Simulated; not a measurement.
# Tl4O6C2, r2SCAN: a self-consistent calculation at fixed positions

Program: an electronic-structure code (development build), plane waves with its own PAW datasets. The cell is a known structure type with other elements put in, at an estimated volume. It was generated, and needn't be a real material.

## Input

Lengths are in Å, energies in eV and positions fractional. Keys for the starting density, mixing and convergence are left out.

```yaml
crystal:
  lattice:
    - [5.228397, 0.0, 0.0]
    - [0.0, 10.289449, 0.0]
    - [-0.1206, 0.0, 3.503888]
  atoms:
    - { symbol: Tl, position: [0.21142, 0.07801, 0.21877] }
    - { symbol: Tl, position: [0.78858, 0.57801, 0.78123] }
    - { symbol: Tl, position: [0.78858, 0.92199, 0.78123] }
    - { symbol: Tl, position: [0.21142, 0.42199, 0.21877] }
    - { symbol: O, position: [0.97811, 0.25, 0.89] }
    - { symbol: O, position: [0.02189, 0.75, 0.11] }
    - { symbol: O, position: [0.38895, 0.63624, 0.33011] }
    - { symbol: O, position: [0.61105, 0.13624, 0.66989] }
    - { symbol: O, position: [0.61105, 0.36376, 0.66989] }
    - { symbol: O, position: [0.38895, 0.86376, 0.33011] }
    - { symbol: C, position: [0.26655, 0.75, 0.26433] }
    - { symbol: C, position: [0.73345, 0.25, 0.73567] }
kpoints:
  mp_grid: { grid: [4, 2, 5], shift: [0.5, 0.0, 0.0] }
magnetization:
  spin_polarized: false
scf:
  occupations: { method: fermi_dirac, width: 0.0912 }
  lower_state_search: "off"
hamiltonian:
  pseudopotentials: { kind: paw }
  xc: r2scan
basis:
  ecutwfc: 500
```

## Result

- Free energy: -49744.9589 eV per cell, -4145.4132 eV per atom (its zero depends on the PAW datasets)
- Energy extrapolated to zero smearing: -49744.9571 eV per cell
- Valence electrons: 96
- k-points at the start of the run: 20
- Spin: not polarised

Electrons near each atom are the smooth valence density's integral over a sphere (radii in Å: Tl 1.40, O 0.95, C 1.06). The spheres may overlap, only waves up to 11 Å⁻¹ are summed, and the values aren't ionic charges.

| Atom | Electrons |
|---|---|
| Tl 1 | 11.24 |
| Tl 2 | 11.24 |
| Tl 3 | 11.24 |
| Tl 4 | 11.24 |
| O 5 | 5.85 |
| O 6 | 5.85 |
| O 7 | 5.86 |
| O 8 | 5.86 |
| O 9 | 5.86 |
| O 10 | 5.86 |
| C 11 | 5.17 |
| C 12 | 5.17 |

Long-wave Fourier components of the smooth valence density, as the integral over the cell of the density times exp(-iG·r), in electrons:

| h k l | d, Å | Re | Im |
|---|---|---|---|
| 1 0 0 | 5.225 | 3.32 | 0.00 |
| 0 2 0 | 5.145 | 2.44 | 0.00 |
| 1 1 0 | 4.659 | -0.05 | 0.00 |
| 1 -1 0 | 4.659 | 0.05 | 0.00 |
| 1 2 0 | 3.666 | -2.68 | 0.00 |
| 1 -2 0 | 3.666 | -2.68 | 0.00 |
| 0 0 1 | 3.504 | 3.85 | 0.00 |
| 0 1 1 | 3.317 | 8.95 | 0.00 |
| 0 1 -1 | 3.317 | -8.95 | 0.00 |
| 1 0 -1 | 2.958 | 55.4 | 0.00 |
| 0 2 1 | 2.896 | -2.30 | 0.00 |
| 0 2 -1 | 2.896 | -2.30 | 0.00 |
| 1 3 0 | 2.867 | -24.2 | 0.00 |
| 1 -3 0 | 2.867 | 24.2 | 0.00 |

This state isn't known to be the ground state.
